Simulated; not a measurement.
# Ni4Si4, r2SCAN: a self-consistent calculation at fixed positions

Program: an electronic-structure code (development build), plane waves with its own PAW datasets. The cell is a known structure type with other elements put in, then strained and with its atoms displaced. It was generated, and needn't be a real material.

## Input

Lengths are in Å, energies in eV and positions fractional. Keys for the starting density, mixing and convergence are left out.

```yaml
crystal:
  lattice:
    - [5.217704, -0.034459, -0.021751]
    - [-0.022275, 3.385994, 0.010853]
    - [-0.023139, 0.01786, 5.551239]
  atoms:
    - { symbol: Ni, position: [0.999452, 0.256079, 0.175424] }
    - { symbol: Ni, position: [0.476845, 0.761886, 0.686824] }
    - { symbol: Ni, position: [0.496543, 0.24726, 0.319977] }
    - { symbol: Ni, position: [0.990945, 0.733804, 0.810657] }
    - { symbol: Si, position: [0.180254, 0.234944, 0.586492] }
    - { symbol: Si, position: [0.308145, 0.743965, 0.085302] }
    - { symbol: Si, position: [0.677986, 0.265886, 0.898261] }
    - { symbol: Si, position: [0.812343, 0.765778, 0.39404] }
kpoints:
  mp_grid: { grid: [4, 5, 3], shift: [0.0, 0.5, 0.0] }
magnetization:
  spin_polarized: false
scf:
  occupations: { method: fermi_dirac, width: 0.0513 }
  lower_state_search: "off"
hamiltonian:
  pseudopotentials: { kind: paw }
  xc: r2scan
basis:
  ecutwfc: 500
```

## Result

- Free energy: -25940.9979 eV per cell, -3242.6247 eV per atom (its zero depends on the PAW datasets)
- Energy extrapolated to zero smearing: -25940.9864 eV per cell
- Valence electrons: 88
- k-points at the start of the run: 31
- Spin: not polarised

Electrons near each atom are the smooth valence density's integral over a sphere (radii in Å: Ni 1.38, Si 1.40). The spheres may overlap, only waves up to 11 Å⁻¹ are summed, and the values aren't ionic charges.

| Atom | Electrons |
|---|---|
| Ni 1 | 18.28 |
| Ni 2 | 18.28 |
| Ni 3 | 18.23 |
| Ni 4 | 18.27 |
| Si 5 | 3.74 |
| Si 6 | 3.68 |
| Si 7 | 3.66 |
| Si 8 | 3.62 |

Long-wave Fourier components of the smooth valence density, as its integral over the cell times exp(-iG·r), in electrons:

| h k l | d, Å | Re | Im |
|---|---|---|---|
| 0 0 1 | 5.551 | 0.24 | 0.84 |
| 1 0 0 | 5.217 | 0.18 | -1.79 |
| 1 0 -1 | 3.817 | 21.1 | 1.04 |
| 1 0 1 | 3.786 | 23.2 | 1.50 |
| 0 1 0 | 3.386 | -0.61 | -0.10 |
| 0 1 1 | 2.899 | -48.3 | -0.56 |
| 0 1 -1 | 2.882 | 45.2 | -0.26 |
| 1 -1 0 | 2.857 | -3.92 | -0.40 |
| 1 1 0 | 2.823 | -2.02 | -0.15 |
| 0 0 2 | 2.776 | -33.7 | -0.61 |
| 2 0 0 | 2.609 | 48.3 | 5.62 |
| 1 -1 -1 | 2.551 | -1.44 | 4.25 |
| 1 -1 1 | 2.530 | -0.81 | -1.18 |
| 1 1 1 | 2.517 | 0.86 | -1.61 |

This state isn't known to be the ground state.
